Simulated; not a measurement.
# Cu3N, ωPBEh: a self-consistent calculation at fixed positions

Program: an electronic-structure code (development build), plane waves with its own PAW datasets. The cell matches entry 1010167 of the Crystallography Open Database, at 1.027 times its volume per atom.

## Input

Lengths are in Å, energies in eV and positions fractional. Keys for the starting density, mixing and convergence are left out.

```yaml
crystal:
  lattice:
    - [3.841356, 0.0, 0.0]
    - [0.0, 3.841356, 0.0]
    - [0.0, 0.0, 3.841356]
  atoms:
    - { symbol: Cu, position: [0.5, 0.0, 0.0], spin: 1.0 }
    - { symbol: Cu, position: [0.0, 0.5, 0.0], spin: 1.0 }
    - { symbol: Cu, position: [0.0, 0.0, 0.5], spin: 1.0 }
    - { symbol: "N", position: [0.0, 0.0, 0.0] }
kpoints:
  mp_grid: { grid: [3, 3, 3], shift: [0, 0, 0] }
magnetization:
  spin_polarized: true
scf:
  occupations: { method: gaussian, width: 0.0249 }
hamiltonian:
  pseudopotentials: { kind: paw }
  xc: wpbeh
basis:
  ecutwfc: 420
```

## Result

The hybrid ran on the mesh above. Its free energy and density were then corrected to a 5×5×5 mesh, by adding the change that a PBE run showed between the two meshes.

- Free energy: -20256.7418 eV per cell, -5064.1854 eV per atom (its zero depends on the PAW datasets)
- Valence electrons: 62
- k-points at the start of the run: 4
- Spin: collinear, with every site's spin moment under 0.01 μB

Electrons near each atom are the smooth valence density's integral over a sphere (radii in Å: Cu 1.40, N 1.02). The spheres may overlap, only waves up to 11 Å⁻¹ are summed, and the values aren't ionic charges.

| Atom | Electrons |
|---|---|
| Cu 1 | 19.02 |
| Cu 2 | 19.02 |
| Cu 3 | 19.02 |
| N 4 | 5.05 |

Long-wave Fourier components of the smooth valence density, as its integral over the cell times exp(-iG·r), in electrons:

| h k l | d, Å | Re | Im |
|---|---|---|---|
| 0 0 1 | 3.841 | 19.9 | 0.00 |
| 0 1 0 | 3.841 | 19.9 | 0.00 |
| 1 0 0 | 3.841 | 19.9 | 0.00 |
| 0 1 1 | 2.716 | -10.8 | 0.00 |
| 0 1 -1 | 2.716 | -10.8 | 0.00 |
| 1 0 1 | 2.716 | -10.8 | 0.00 |
| 1 0 -1 | 2.716 | -10.8 | 0.00 |
| 1 1 0 | 2.716 | -10.8 | 0.00 |
| 1 -1 0 | 2.716 | -10.8 | 0.00 |
| 1 1 1 | 2.218 | -34.6 | 0.00 |
| 1 1 -1 | 2.218 | -34.6 | 0.00 |
| 1 -1 1 | 2.218 | -34.6 | 0.00 |
| 1 -1 -1 | 2.218 | -34.6 | 0.00 |
| 0 0 2 | 1.921 | 35.2 | 0.00 |

This state isn't known to be the ground state.
